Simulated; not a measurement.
# I6Se2Pd, a composed functional: a self-consistent calculation at fixed positions

Program: an electronic-structure code (development build), plane waves with its own PAW datasets. The cell is a known structure type with other elements put in, then strained and with its atoms displaced. It was generated, and needn't be a real material.

## Input

Lengths are in Å, energies in eV and positions fractional. Keys for the starting density, mixing and convergence are left out.

```yaml
crystal:
  lattice:
    - [5.079787, 0.033935, 0.006769]
    - [-0.574108, 8.100639, 0.000211]
    - [-1.352982, -2.510559, 9.206794]
  atoms:
    - { symbol: I, position: [0.237082, 0.19922, 0.457711] }
    - { symbol: I, position: [0.774864, 0.806897, 0.581553] }
    - { symbol: Se, position: [0.341232, 0.217618, 0.205737] }
    - { symbol: Se, position: [0.681274, 0.785569, 0.779651] }
    - { symbol: I, position: [0.286747, 0.144049, 0.861995] }
    - { symbol: I, position: [0.714406, 0.859494, 0.14217] }
    - { symbol: Pd, position: [0.989165, 0.030996, 0.014534] }
    - { symbol: I, position: [0.077748, 0.446164, 0.209365] }
    - { symbol: I, position: [0.922851, 0.502324, 0.788305] }
kpoints:
  mp_grid: { grid: [4, 3, 2], shift: [0.0, 0.5, 0.0] }
magnetization:
  spin_polarized: false
scf:
  occupations: { method: cold, width: 0.2261 }
  lower_state_search: "off"
hamiltonian:
  pseudopotentials: { kind: paw }
  xc: { exchange: r2scan, correlation: pbesol }
basis:
  ecutwfc: 500
```

## Result

- Free energy: -63186.1083 eV per cell, -7020.6787 eV per atom (its zero depends on the PAW datasets)
- Energy extrapolated to zero smearing: -63186.1083 eV per cell
- Valence electrons: 152
- k-points at the start of the run: 14
- Spin: not polarised

Electrons near each atom are the smooth valence density's integral over a sphere (radii in Å: I 1.40, Se 1.40, Pd 1.40). The spheres may overlap, only waves up to 11 Å⁻¹ are summed, and the values aren't ionic charges.

| Atom | Electrons |
|---|---|
| I 1 | 15.04 |
| I 2 | 15.45 |
| Se 3 | 15.05 |
| Se 4 | 15.37 |
| I 5 | 15.11 |
| I 6 | 15.12 |
| Pd 7 | 17.30 |
| I 8 | 15.15 |
| I 9 | 15.01 |

Long-wave Fourier components of the smooth valence density, as its integral over the cell times exp(-iG·r), in electrons:

| h k l | d, Å | Re | Im |
|---|---|---|---|
| 0 0 1 | 9.209 | 23.0 | 2.18 |
| 0 1 0 | 7.821 | 22.3 | -8.63 |
| 0 1 -1 | 6.923 | 38.7 | -3.25 |
| 0 1 1 | 5.314 | -11.7 | -5.23 |
| 1 0 0 | 5.002 | 23.4 | 1.78 |
| 1 0 -1 | 4.729 | 35.3 | 0.38 |
| 0 0 2 | 4.604 | -18.8 | -9.60 |
| 0 1 -2 | 4.519 | 11.4 | -0.16 |
| 1 -1 0 | 4.427 | 54.6 | 5.63 |
| 1 0 1 | 4.124 | -12.9 | 1.90 |
| 1 1 -1 | 4.114 | -9.49 | 0.77 |
| 1 1 0 | 4.029 | -77.7 | -2.01 |
| 1 -1 1 | 3.997 | 12.8 | 4.27 |
| 0 2 -1 | 3.996 | 17.0 | -3.00 |

This state isn't known to be the ground state.
